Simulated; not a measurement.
# Y2Sn2Au2, a composed functional: a self-consistent calculation at fixed positions

Program: an electronic-structure code (development build), plane waves with its own PAW datasets. The cell is a known structure type with other elements put in, at an estimated volume. It was generated, and needn't be a real material.

## Input

Lengths are in Å, energies in eV and positions fractional. Keys for the starting density, mixing and convergence are left out.

```yaml
crystal:
  lattice:
    - [2.333721, 4.042121, 0.0]
    - [-2.333721, 4.042121, 0.0]
    - [0.0, 0.0, 7.618781]
  atoms:
    - { symbol: "Y", position: [0.0, 0.0, 0.02326] }
    - { symbol: "Y", position: [0.0, 0.0, 0.52326] }
    - { symbol: Sn, position: [0.6667, 0.6666, 0.8014] }
    - { symbol: Sn, position: [0.3334, 0.3333, 0.3014] }
    - { symbol: Au, position: [0.6667, 0.6666, 0.22] }
    - { symbol: Au, position: [0.3334, 0.3333, 0.72] }
kpoints:
  mp_grid: { grid: [5, 5, 3], shift: [0.0, 0.0, 0.0] }
magnetization:
  spin_polarized: false
scf:
  occupations: { method: gaussian, width: 0.0108 }
  lower_state_search: "off"
hamiltonian:
  pseudopotentials: { kind: paw }
  xc: { exchange: { rpbe: 0.57, rpw86: 0.43 }, correlation: lda }
basis:
  ecutwfc: 420
```

## Result

- Free energy: -46613.2499 eV per cell, -7768.8750 eV per atom (its zero depends on the PAW datasets)
- Energy extrapolated to zero smearing: -46613.2499 eV per cell
- Valence electrons: 88
- k-points at the start of the run: 24
- Spin: not polarised

Electrons near each atom are the smooth valence density's integral over a sphere (radii in Å: Y 1.40, Sn 1.40, Au 1.40). The spheres may overlap, only waves up to 11 Å⁻¹ are summed, and the values aren't ionic charges.

| Atom | Electrons |
|---|---|
| Y 1 | 8.85 |
| Y 2 | 8.85 |
| Sn 3 | 12.45 |
| Sn 4 | 12.45 |
| Au 5 | 17.99 |
| Au 6 | 17.99 |

Long-wave Fourier components of the smooth valence density, as its integral over the cell times exp(-iG·r), in electrons:

| h k l | d, Å | Re | Im |
|---|---|---|---|
| 0 1 0 | 4.042 | -10.7 | -0.01 |
| 1 0 0 | 4.042 | -10.7 | 0.01 |
| 1 1 0 | 4.042 | -10.7 | 0.00 |
| 0 0 2 | 3.809 | -29.0 | -2.33 |
| 0 1 1 | 3.571 | 7.45 | 9.58 |
| 0 1 -1 | 3.571 | -7.45 | 9.58 |
| 1 0 1 | 3.571 | 7.45 | 9.58 |
| 1 0 -1 | 3.571 | -7.45 | 9.58 |
| 1 1 1 | 3.571 | -7.45 | -9.58 |
| 1 1 -1 | 3.571 | 7.45 | -9.58 |
| 0 1 2 | 2.772 | 25.3 | -3.35 |
| 0 1 -2 | 2.772 | 25.3 | 3.36 |
| 1 0 2 | 2.772 | 25.3 | -3.36 |
| 1 0 -2 | 2.772 | 25.3 | 3.35 |

This state isn't known to be the ground state.
